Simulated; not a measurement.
# CuO2Ca2Br2, r2SCAN +U: a self-consistent calculation at fixed positions

Program: an electronic-structure code (development build), plane waves with its own PAW datasets. The cell is strained, with displaced atoms. It was generated, and needn't be a real material.

## Input

Lengths are in Å, energies in eV and positions fractional. Keys for the starting density, mixing and convergence are left out.

```yaml
crystal:
  lattice:
    - [0.10131, 3.976851, 0.065974]
    - [3.813882, 0.10131, -0.058527]
    - [2.087971, 1.892116, -8.917377]
  atoms:
    - { symbol: Cu, position: [0.010185, 0.01629, 0.99052], spin: 1.87 }
    - { symbol: O, position: [0.492076, 0.015313, 0.994053], spin: 1.87 }
    - { symbol: O, position: [0.999427, 0.502943, 0.001988], spin: 1.87 }
    - { symbol: Ca, position: [0.410746, 0.416708, 0.189046], spin: 1.87 }
    - { symbol: Ca, position: [0.582601, 0.587688, 0.821875], spin: 1.87 }
    - { symbol: Br, position: [0.18299, 0.156057, 0.669787], spin: 1.87 }
    - { symbol: Br, position: [0.826542, 0.838768, 0.336139], spin: 1.87 }
kpoints:
  mp_grid: { grid: [5, 5, 2], shift: [0.0, 0.5, 0.5] }
magnetization:
  spin_polarized: true
scf:
  occupations: { method: methfessel_paxton, width: 0.2569 }
  lower_state_search: "off"
hamiltonian:
  pseudopotentials: { kind: paw }
  xc: r2scan
  hubbard:
    projectors: all-electron-ortho-atomic
    sites: [{ species: Cu, l: d, u_eff: 2.2 }]
basis:
  ecutwfc: 500
```

## Result

- Free energy: -17006.5581 eV per cell, -2429.5083 eV per atom (its zero depends on the PAW datasets)
- Valence electrons: 65
- Spin: collinear
- Total spin moment of the cell: about 0.5 μB

Electrons near each atom are the smooth valence density's integral over a sphere (radii in Å: Cu 1.40, O 0.95, Ca 1.40, Br 1.40). The spheres may overlap, only waves up to 11 Å⁻¹ are summed, and the values aren't ionic charges. The spin moments are the program's own, from other spheres that don't overlap.

| Atom | Electrons | Spin moment, μB |
|---|---|---|
| Cu 1 | 19.18 | 0.38 |
| O 2 | 5.70 | 0.07 |
| O 3 | 5.71 | 0.06 |
| Ca 4 | 8.37 | 0.00 |
| Ca 5 | 8.45 | 0.00 |
| Br 6 | 6.15 | 0.00 |
| Br 7 | 6.16 | 0.00 |

Eigenvalues of the Hubbard occupation matrices (spin up; spin down):

- Cu 1 3d: 0.91 0.98 1.00 1.00 1.00; 0.56 0.98 1.00 1.00 1.00

Long-wave Fourier components of the smooth valence density, as its integral over the cell times exp(-iG·r), in electrons:

| h k l | d, Å | Re | Im |
|---|---|---|---|
| 0 0 1 | 8.914 | 31.0 | 1.12 |
| 0 0 2 | 4.457 | 12.8 | 3.07 |
| 1 0 0 | 3.905 | 8.05 | -1.60 |
| 1 0 1 | 3.848 | 9.70 | -0.67 |
| 0 1 1 | 3.749 | 8.70 | -0.31 |
| 0 1 0 | 3.701 | 8.72 | -1.77 |
| 1 0 -1 | 3.355 | 9.40 | -1.66 |
| 0 1 2 | 3.253 | 10.6 | 0.29 |
| 1 0 2 | 3.251 | 10.6 | 0.45 |
| 0 1 -1 | 3.162 | 9.52 | -3.18 |
| 0 0 3 | 2.971 | 18.2 | 3.68 |
| 1 1 1 | 2.824 | 21.0 | -1.80 |
| 1 0 -2 | 2.699 | 25.8 | -1.37 |
| 1 1 0 | 2.693 | 7.68 | -1.97 |

This state isn't known to be the ground state.
